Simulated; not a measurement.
# Eu2F4, PBE +U: a self-consistent calculation at fixed positions

Program: an electronic-structure code (development build), plane waves with its own PAW datasets. The cell is a known structure type with other elements put in, at an estimated volume. It was generated, and needn't be a real material.

## Input

Lengths are in Å, energies in eV and positions fractional. Keys for the starting density, mixing and convergence are left out.

```yaml
crystal:
  lattice:
    - [3.0362666, 3.0362666, 0.0]
    - [-3.0362666, 3.0362666, 0.0]
    - [0.0, 0.0, 6.0725332]
  atoms:
    - { symbol: Eu, position: [0.0, 0.0, 0.0], spin: 7.0 }
    - { symbol: Eu, position: [0.5, 0.5, 0.5], spin: -7.0 }
    - { symbol: F, position: [0.5, 0.0, 0.25] }
    - { symbol: F, position: [0.0, 0.5, 0.75] }
    - { symbol: F, position: [0.5, 0.0, 0.75] }
    - { symbol: F, position: [0.0, 0.5, 0.25] }
kpoints:
  mp_grid: { grid: [4, 4, 3], shift: [0.0, 0.0, 0.5] }
magnetization:
  spin_polarized: true
scf:
  occupations: { method: fermi_dirac, width: 0.0551 }
hamiltonian:
  pseudopotentials: { kind: paw }
  xc: pbe
  hubbard:
    sites: [{ species: Eu, l: f, u_eff: 5.71 }]
    projectors: all-electron-ortho-atomic
basis:
  ecutwfc: 420
```

## Result

- Free energy: -20777.5520 eV per cell, -3462.9253 eV per atom (its zero depends on the PAW datasets)
- Energy extrapolated to zero smearing: -20777.5520 eV per cell
- Valence electrons: 62
- k-points at the start of the run: 12
- Spin: collinear
- Total spin moment of the cell: about 0.0 μB

Electrons near each atom are the smooth valence density's integral over a sphere (radii in Å: Eu 1.40, F 0.96). The spheres may overlap, only waves up to 11 Å⁻¹ are summed, and the values aren't ionic charges. The spin moments are the program's own, from other spheres that don't overlap.

| Atom | Electrons | Spin moment, μB |
|---|---|---|
| Eu 1 | 14.78 | 6.82 |
| Eu 2 | 14.78 | -6.82 |
| F 3 | 6.69 | 0.00 |
| F 4 | 6.69 | 0.00 |
| F 5 | 6.69 | 0.00 |
| F 6 | 6.69 | 0.00 |

Long-wave Fourier components of the smooth valence density, as its integral over the cell times exp(-iG·r), in electrons:

| h k l | d, Å | Re | Im |
|---|---|---|---|
| 1 0 1 | 3.506 | 22.2 | 0.00 |
| 1 0 -1 | 3.506 | 22.2 | 0.00 |
| 0 1 1 | 3.506 | 22.2 | 0.00 |
| 0 1 -1 | 3.506 | 22.2 | 0.00 |
| 1 -1 0 | 3.036 | -2.46 | 0.00 |
| 0 0 2 | 3.036 | -2.46 | 0.00 |
| 1 1 0 | 3.036 | -2.46 | 0.00 |
| 1 -1 2 | 2.147 | 30.8 | 0.00 |
| 1 -1 -2 | 2.147 | 30.8 | 0.00 |
| 2 0 0 | 2.147 | 30.8 | 0.00 |
| 0 2 0 | 2.147 | 30.8 | 0.00 |
| 1 1 2 | 2.147 | 30.8 | 0.00 |
| 1 1 -2 | 2.147 | 30.8 | 0.00 |
| 2 -1 1 | 1.831 | 10.5 | 0.00 |

This state isn't known to be the ground state.
